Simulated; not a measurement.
# Sb3Se8Tl4, PBE: a self-consistent calculation at fixed positions

Program: an electronic-structure code (development build), plane waves with its own PAW datasets. The cell is a crystal's, with a point defect. It was generated, and needn't be a real material.

## Input

Lengths are in Å, energies in eV and positions fractional. Keys for the starting density, mixing and convergence are left out.

```yaml
crystal:
  lattice:
    - [8.90807, -0.12476, 0.188867]
    - [-0.055942, 4.05398, 0.036566]
    - [4.541491, 0.045645, 11.623379]
  atoms:
    - { symbol: Sb, position: [0.572232, 0.281287, 0.596053] }
    - { symbol: Sb, position: [0.207162, 0.249464, 0.864857] }
    - { symbol: Sb, position: [0.798339, 0.746423, 0.122976] }
    - { symbol: Se, position: [0.593037, 0.239448, 0.107055] }
    - { symbol: Se, position: [0.40303, 0.682982, 0.876324] }
    - { symbol: Tl, position: [0.066604, 0.296802, 0.632131] }
    - { symbol: Tl, position: [0.919537, 0.725466, 0.372758] }
    - { symbol: Se, position: [0.665871, 0.245398, 0.391812] }
    - { symbol: Se, position: [0.338432, 0.743561, 0.595178] }
    - { symbol: Tl, position: [0.685831, 0.278156, 0.861127] }
    - { symbol: Tl, position: [0.31749, 0.7607, 0.124645] }
    - { symbol: Se, position: [0.216489, 0.217874, 0.389814] }
    - { symbol: Se, position: [0.756632, 0.759864, 0.579862] }
    - { symbol: Se, position: [0.054593, 0.192308, 0.103946] }
    - { symbol: Se, position: [0.946025, 0.770841, 0.917829] }
kpoints:
  mp_grid: { grid: [3, 5, 2], shift: [0.5, 0.5, 0.5] }
magnetization:
  spin_polarized: false
scf:
  occupations: { method: fermi_dirac }
  lower_state_search: "off"
hamiltonian:
  pseudopotentials: { kind: paw }
  xc: pbe
basis:
  ecutwfc: 420
```

## Result

- Free energy: -108982.4334 eV per cell, -7265.4956 eV per atom (its zero depends on the PAW datasets)
- Energy extrapolated to zero smearing: -108982.2863 eV per cell
- Valence electrons: 225
- k-points at the start of the run: 15
- Spin: not polarised

Electrons near each atom are the smooth valence density's integral over a sphere (radii in Å: Sb 1.40, Se 1.40, Tl 1.40). The spheres may overlap, only waves up to 11 Å⁻¹ are summed, and the values aren't ionic charges.

| Atom | Electrons |
|---|---|
| Sb 1 | 13.21 |
| Sb 2 | 12.96 |
| Sb 3 | 13.05 |
| Se 4 | 14.97 |
| Se 5 | 15.07 |
| Tl 6 | 11.20 |
| Tl 7 | 11.29 |
| Se 8 | 15.06 |
| Se 9 | 14.86 |
| Tl 10 | 11.20 |
| Tl 11 | 11.20 |
| Se 12 | 14.68 |
| Se 13 | 15.27 |
| Se 14 | 14.93 |
| Se 15 | 15.12 |

Long-wave Fourier components of the smooth valence density, as its integral over the cell times exp(-iG·r), in electrons:

| h k l | d, Å | Re | Im |
|---|---|---|---|
| 0 0 1 | 11.523 | 6.19 | 5.80 |
| 1 0 1 | 8.388 | 21.0 | -16.9 |
| 1 0 0 | 8.225 | -1.33 | 6.96 |
| 1 0 2 | 5.902 | 9.19 | 19.3 |
| 0 0 2 | 5.761 | 32.9 | -10.4 |
| 1 0 -1 | 5.734 | -1.83 | 3.93 |
| 2 0 1 | 4.452 | 11.5 | 14.8 |
| 2 0 2 | 4.194 | -7.90 | -10.8 |
| 1 0 3 | 4.143 | 19.8 | -8.36 |
| 2 0 0 | 4.113 | -20.0 | -10.4 |
| 0 1 0 | 4.052 | -2.27 | -10.2 |
| 1 0 -2 | 4.045 | -9.72 | -1.96 |
| 0 1 1 | 3.846 | -8.72 | -4.09 |
| 0 0 3 | 3.841 | -18.3 | 7.02 |

This state isn't known to be the ground state.
